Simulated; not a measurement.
# Ni7I14, PBE: a self-consistent calculation at fixed positions

Program: an electronic-structure code (development build), plane waves with its own PAW datasets. The cell is a slab in vacuum. It was generated, and needn't be a real material.

## Input

Lengths are in Å, energies in eV and positions fractional. Keys for the starting density, mixing and convergence are left out.

```yaml
crystal:
  lattice:
    - [3.946301, 0.0, 0.0]
    - [-1.961399, -6.710621, 0.0]
    - [0.0, 0.0, 35.130299]
  atoms:
    - { symbol: Ni, position: [0.028143, 0.987448, 0.007987] }
    - { symbol: Ni, position: [0.409858, 0.881626, 0.108059] }
    - { symbol: Ni, position: [0.976529, 0.814714, 0.208368] }
    - { symbol: Ni, position: [0.357411, 0.741203, 0.299606] }
    - { symbol: Ni, position: [0.889082, 0.645559, 0.399091] }
    - { symbol: Ni, position: [0.385268, 0.569914, 0.490888] }
    - { symbol: Ni, position: [0.772494, 0.432578, 0.593365] }
    - { symbol: I, position: [0.430959, 0.659764, 0.038685] }
    - { symbol: I, position: [0.887727, 0.624343, 0.134462] }
    - { symbol: I, position: [0.31016, 0.56098, 0.227661] }
    - { symbol: I, position: [0.778374, 0.408794, 0.318593] }
    - { symbol: I, position: [0.28522, 0.371064, 0.419197] }
    - { symbol: I, position: [0.758626, 0.28599, 0.51356] }
    - { symbol: I, position: [0.203508, 0.217039, 0.601909] }
    - { symbol: I, position: [0.16891, 0.183646, 0.084515] }
    - { symbol: I, position: [0.63947, 0.06971, 0.170038] }
    - { symbol: I, position: [0.100119, 0.012967, 0.274215] }
    - { symbol: I, position: [0.537339, 0.872751, 0.37379] }
    - { symbol: I, position: [0.016072, 0.857527, 0.474339] }
    - { symbol: I, position: [0.417575, 0.728452, 0.553304] }
    - { symbol: I, position: [0.878611, 0.621952, 0.655451] }
kpoints:
  mp_grid: { grid: [5, 3, 1], shift: [0.5, 0.5, 0.0] }
magnetization:
  spin_polarized: false
scf:
  occupations: { method: gaussian, width: 0.0337 }
  lower_state_search: "off"
hamiltonian:
  pseudopotentials: { kind: paw }
  xc: pbe
basis:
  ecutwfc: 420
```

## Result

- Free energy: -146053.7362 eV per cell, -6954.9398 eV per atom (its zero depends on the PAW datasets)
- Energy extrapolated to zero smearing: -146053.7244 eV per cell
- Valence electrons: 364
- k-points at the start of the run: 8
- Spin: not polarised

Electrons near each atom are the smooth valence density's integral over a sphere (radii in Å: Ni 1.38, I 1.40). The spheres may overlap, only waves up to 11 Å⁻¹ are summed, and the values aren't ionic charges.

| Atom | Electrons |
|---|---|
| Ni 1 | 16.84 |
| Ni 2 | 17.32 |
| Ni 3 | 17.27 |
| Ni 4 | 17.18 |
| Ni 5 | 17.25 |
| Ni 6 | 17.34 |
| Ni 7 | 17.51 |
| I 8 | 14.97 |
| I 9 | 15.06 |
| I 10 | 15.04 |
| I 11 | 14.99 |
| I 12 | 15.02 |
| I 13 | 14.99 |
| I 14 | 15.13 |
| I 15 | 15.01 |
| I 16 | 15.04 |
| I 17 | 15.07 |
| I 18 | 15.06 |
| I 19 | 15.00 |
| I 20 | 15.07 |
| I 21 | 15.03 |

Long-wave Fourier components of the smooth valence density, as its integral over the cell times exp(-iG·r), in electrons:

| h k l | d, Å | Re | Im |
|---|---|---|---|
| 0 0 1 | 35.130 | -72.4 | -129 |
| 0 0 2 | 17.565 | 43.0 | -63.7 |
| 0 0 3 | 11.710 | -5.10 | 2.12 |
| 0 0 4 | 8.783 | -7.99 | -30.6 |
| 0 0 5 | 7.026 | 9.50 | -18.3 |
| 0 1 0 | 6.711 | -20.4 | 65.6 |
| 0 1 1 | 6.591 | 110 | -19.7 |
| 0 1 -1 | 6.591 | 17.4 | 24.9 |
| 0 1 2 | 6.269 | -15.8 | -17.9 |
| 0 1 -2 | 6.269 | -2.96 | -7.34 |
| 0 0 6 | 5.855 | 1.57 | 9.20 |
| 0 1 3 | 5.822 | 12.0 | -11.0 |
| 0 1 -3 | 5.822 | -15.6 | 12.4 |
| 0 1 4 | 5.332 | -3.55 | 11.4 |

This state isn't known to be the ground state.
